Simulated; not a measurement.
# As8La4, PBE: a self-consistent calculation at fixed positions

Program: an electronic-structure code (development build), plane waves with its own PAW datasets. The cell is disordered. It was generated, and needn't be a real material.

## Input

Lengths are in Å, energies in eV and positions fractional. Keys for the starting density, mixing and convergence are left out.

```yaml
crystal:
  lattice:
    - [6.952805, -0.65329, -0.108212]
    - [0.4805, 7.266239, 0.418244]
    - [-0.662718, 0.939969, 6.509695]
  atoms:
    - { symbol: As, position: [0.956087, 0.548746, 0.606641] }
    - { symbol: As, position: [0.743324, 0.856085, 0.360894] }
    - { symbol: As, position: [0.609386, 0.099091, 0.545405] }
    - { symbol: As, position: [0.628623, 0.511866, 0.383344] }
    - { symbol: La, position: [0.689801, 0.660328, 0.916411] }
    - { symbol: La, position: [0.00455, 0.077018, 0.84576] }
    - { symbol: La, position: [0.525553, 0.16808, 0.981047] }
    - { symbol: La, position: [0.178265, 0.224478, 0.338649] }
    - { symbol: As, position: [0.31692, 0.869503, 0.673176] }
    - { symbol: As, position: [0.329391, 0.548099, 0.567338] }
    - { symbol: As, position: [0.063189, 0.741841, 0.266968] }
    - { symbol: As, position: [0.145512, 0.605776, 0.953487] }
kpoints:
  mp_grid: { grid: [3, 3, 3], shift: [0.0, 0.5, 0.0] }
magnetization:
  spin_polarized: false
scf:
  occupations: { method: fermi_dirac }
  lower_state_search: "off"
hamiltonian:
  pseudopotentials: { kind: paw }
  xc: pbe
basis:
  ecutwfc: 420
```

## Result

- Free energy: -63852.4125 eV per cell, -5321.0344 eV per atom (its zero depends on the PAW datasets)
- Energy extrapolated to zero smearing: -63852.2283 eV per cell
- Valence electrons: 164
- k-points at the start of the run: 14
- Spin: not polarised

Electrons near each atom are the smooth valence density's integral over a sphere (radii in Å: As 1.40, La 1.40). The spheres may overlap, only waves up to 11 Å⁻¹ are summed, and the values aren't ionic charges.

| Atom | Electrons |
|---|---|
| As 1 | 14.08 |
| As 2 | 13.99 |
| As 3 | 13.98 |
| As 4 | 13.99 |
| La 5 | 8.21 |
| La 6 | 8.22 |
| La 7 | 8.20 |
| La 8 | 8.20 |
| As 9 | 14.04 |
| As 10 | 14.03 |
| As 11 | 14.02 |
| As 12 | 13.98 |

Long-wave Fourier components of the smooth valence density, as its integral over the cell times exp(-iG·r), in electrons:

| h k l | d, Å | Re | Im |
|---|---|---|---|
| 0 1 0 | 7.159 | -13.6 | 31.3 |
| 1 0 0 | 6.926 | 2.03 | -3.28 |
| 0 0 1 | 6.437 | -33.4 | 5.90 |
| 0 1 1 | 5.313 | 7.80 | -2.43 |
| 1 0 -1 | 5.041 | -1.53 | -4.37 |
| 1 -1 0 | 4.988 | -15.6 | -8.16 |
| 1 1 0 | 4.968 | -6.14 | 25.3 |
| 1 -1 -1 | 4.451 | 9.19 | 23.2 |
| 1 0 1 | 4.446 | 29.2 | -13.1 |
| 0 1 -1 | 4.391 | 0.98 | -4.37 |
| 1 1 1 | 4.015 | 13.9 | 4.41 |
| 1 1 -1 | 3.856 | -7.82 | -3.52 |
| 0 2 0 | 3.579 | 14.4 | -29.8 |
| 1 -1 1 | 3.577 | -6.84 | -29.7 |

This state isn't known to be the ground state.
